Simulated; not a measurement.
# YbP2Ni2, r2SCAN +U: a self-consistent calculation at fixed positions

Program: an electronic-structure code (development build), plane waves with its own PAW datasets. The cell is a slab in vacuum. It was generated, and needn't be a real material.

## Input

Lengths are in Å, energies in eV and positions fractional. Keys for the starting density, mixing and convergence are left out.

```yaml
crystal:
  lattice:
    - [3.908393, 0.0, 0.0]
    - [0.064869, 3.867679, 0.0]
    - [0.0, 0.0, 20.37583304]
  atoms:
    - { symbol: Yb, position: [0.475833, 0.439179, 0.58283914], spin: 1.0 }
    - { symbol: P, position: [0.45121, 0.436101, 0.41716086], spin: 0.0 }
    - { symbol: P, position: [0.964971, 0.908461, 0.52184928], spin: 0.0 }
    - { symbol: Ni, position: [0.963739, 0.397469, 0.47778948], spin: -2.0 }
    - { symbol: Ni, position: [0.464998, 0.877651, 0.46929153], spin: 2.0 }
kpoints:
  mp_grid: { grid: [5, 5, 1], shift: [0.5, 0.5, 0.0] }
magnetization:
  spin_polarized: true
scf:
  occupations: { method: fermi_dirac }
hamiltonian:
  pseudopotentials: { kind: paw }
  xc: r2scan
  hubbard:
    projectors: all-electron-ortho-atomic
    sites:
      - { species: Ni, l: d, u_eff: 6.09 }
      - { species: Yb, l: f, u_eff: 6.04 }
efield:
  axis: 3
  dipole_correction: true
basis:
  ecutwfc: 500
```

## Result

- Free energy: -27010.3632 eV per cell, -5402.0726 eV per atom (its zero depends on the PAW datasets)
- Energy extrapolated to zero smearing: -27010.3230 eV per cell
- Valence electrons: 70
- k-points at the start of the run: 13
- Spin: collinear
- Total spin moment of the cell: about -0.9 μB

Electrons near each atom are the smooth valence density's integral over a sphere (radii in Å: Yb 1.40, P 1.39, Ni 1.38). The spheres may overlap, only waves up to 11 Å⁻¹ are summed, and the values aren't ionic charges. The spin moments are the program's own, from other spheres that don't overlap.

| Atom | Electrons | Spin moment, μB |
|---|---|---|
| Yb 1 | 22.12 | 0.01 |
| P 2 | 4.76 | 0.01 |
| P 3 | 5.16 | 0.00 |
| Ni 4 | 18.20 | -0.91 |
| Ni 5 | 18.40 | 0.00 |

Long-wave Fourier components of the smooth valence density, as its integral over the cell times exp(-iG·r), in electrons:

| h k l | d, Å | Re | Im |
|---|---|---|---|
| 0 0 1 | 20.376 | -64.9 | 4.07 |
| 0 0 2 | 10.188 | 51.4 | -5.66 |
| 0 0 3 | 6.792 | -33.7 | 3.33 |
| 0 0 4 | 5.094 | 16.7 | 2.94 |
| 0 0 5 | 4.075 | -3.86 | -12.0 |
| 1 0 0 | 3.908 | -18.5 | -2.94 |
| 0 1 0 | 3.868 | -18.6 | -4.94 |
| 1 0 1 | 3.838 | 16.3 | -4.27 |
| 1 0 -1 | 3.838 | 14.7 | 9.11 |
| 0 1 1 | 3.800 | 19.5 | -3.43 |
| 0 1 -1 | 3.800 | 12.5 | 11.4 |
| 1 0 2 | 3.649 | -8.87 | 10.3 |
| 1 0 -2 | 3.649 | -6.32 | -12.3 |
| 0 1 2 | 3.616 | -15.2 | 11.2 |

A later search on this cell and these settings reached a lower state, so the state above isn't the ground state.
